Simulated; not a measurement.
# Pt4Ga2Sr4, a composed functional: a self-consistent calculation at fixed positions

Program: an electronic-structure code (development build), plane waves with its own PAW datasets. The cell is a known structure type with other elements put in, then strained and with its atoms displaced. It was generated, and needn't be a real material.

## Input

Lengths are in Å, energies in eV and positions fractional. Keys for the starting density, mixing and convergence are left out.

```yaml
crystal:
  lattice:
    - [4.849079, 2.845601, 0.030121]
    - [4.863755, -2.870758, 0.018226]
    - [1.751411, -0.020689, -7.558873]
  atoms:
    - { symbol: Pt, position: [0.284781, 0.98255, 0.991202] }
    - { symbol: Pt, position: [0.984129, 0.740605, 0.475109] }
    - { symbol: Pt, position: [0.736571, 0.994509, 0.00379] }
    - { symbol: Pt, position: [0.99635, 0.262219, 0.489619] }
    - { symbol: Ga, position: [0.128193, 0.869882, 0.7521] }
    - { symbol: Ga, position: [0.881506, 0.125023, 0.250162] }
    - { symbol: Sr, position: [0.501992, 0.218717, 0.64705] }
    - { symbol: Sr, position: [0.765757, 0.520306, 0.858409] }
    - { symbol: Sr, position: [0.502714, 0.79501, 0.341435] }
    - { symbol: Sr, position: [0.209536, 0.485004, 0.149078] }
kpoints:
  mp_grid: { grid: [2, 2, 1], shift: [0, 0, 0] }
magnetization:
  spin_polarized: false
scf:
  occupations: { method: fermi_dirac }
hamiltonian:
  pseudopotentials: { kind: paw }
  xc:
    exchange: hjs_pbesol
    correlation: pbesol
    exx: { coeff: 0.234, omega: 0.235 }
basis:
  ecutwfc: 420
```

## Result

The hybrid ran on the mesh above. Its free energy and density were then corrected to a 4×4×3 mesh, by adding the change that a PBEsol run showed between the two meshes.

- Free energy: -71226.6728 eV per cell, -7122.6673 eV per atom (its zero depends on the PAW datasets)
- Valence electrons: 138
- k-points at the start of the run: 4
- Spin: not polarised

Electrons near each atom are the smooth valence density's integral over a sphere (radii in Å: Pt 1.40, Ga 1.40, Sr 1.40). The spheres may overlap, only waves up to 11 Å⁻¹ are summed, and the values aren't ionic charges.

| Atom | Electrons |
|---|---|
| Pt 1 | 17.21 |
| Pt 2 | 17.18 |
| Pt 3 | 17.21 |
| Pt 4 | 17.18 |
| Ga 5 | 12.20 |
| Ga 6 | 12.40 |
| Sr 7 | 8.16 |
| Sr 8 | 8.17 |
| Sr 9 | 8.21 |
| Sr 10 | 8.21 |

Long-wave Fourier components of the smooth valence density, as its integral over the cell times exp(-iG·r), in electrons:

| h k l | d, Å | Re | Im |
|---|---|---|---|
| 0 0 1 | 7.567 | 1.02 | -3.76 |
| 0 1 0 | 4.903 | 32.4 | 2.53 |
| 1 0 0 | 4.885 | 29.3 | 2.03 |
| 1 1 0 | 4.737 | 8.25 | -0.55 |
| 1 1 1 | 4.485 | 0.73 | 1.20 |
| 0 1 1 | 4.356 | 15.5 | 2.97 |
| 1 0 1 | 4.328 | -17.0 | -5.54 |
| 1 0 -1 | 3.913 | -28.6 | 2.81 |
| 0 1 -1 | 3.910 | 24.7 | 2.63 |
| 0 0 2 | 3.784 | 23.9 | 6.69 |
| 1 1 -1 | 3.667 | -1.71 | -1.93 |
| 1 1 2 | 3.337 | -3.73 | -0.46 |
| 0 1 2 | 3.183 | -2.57 | 1.20 |
| 1 0 2 | 3.165 | 0.32 | 6.93 |

This state isn't known to be the ground state.
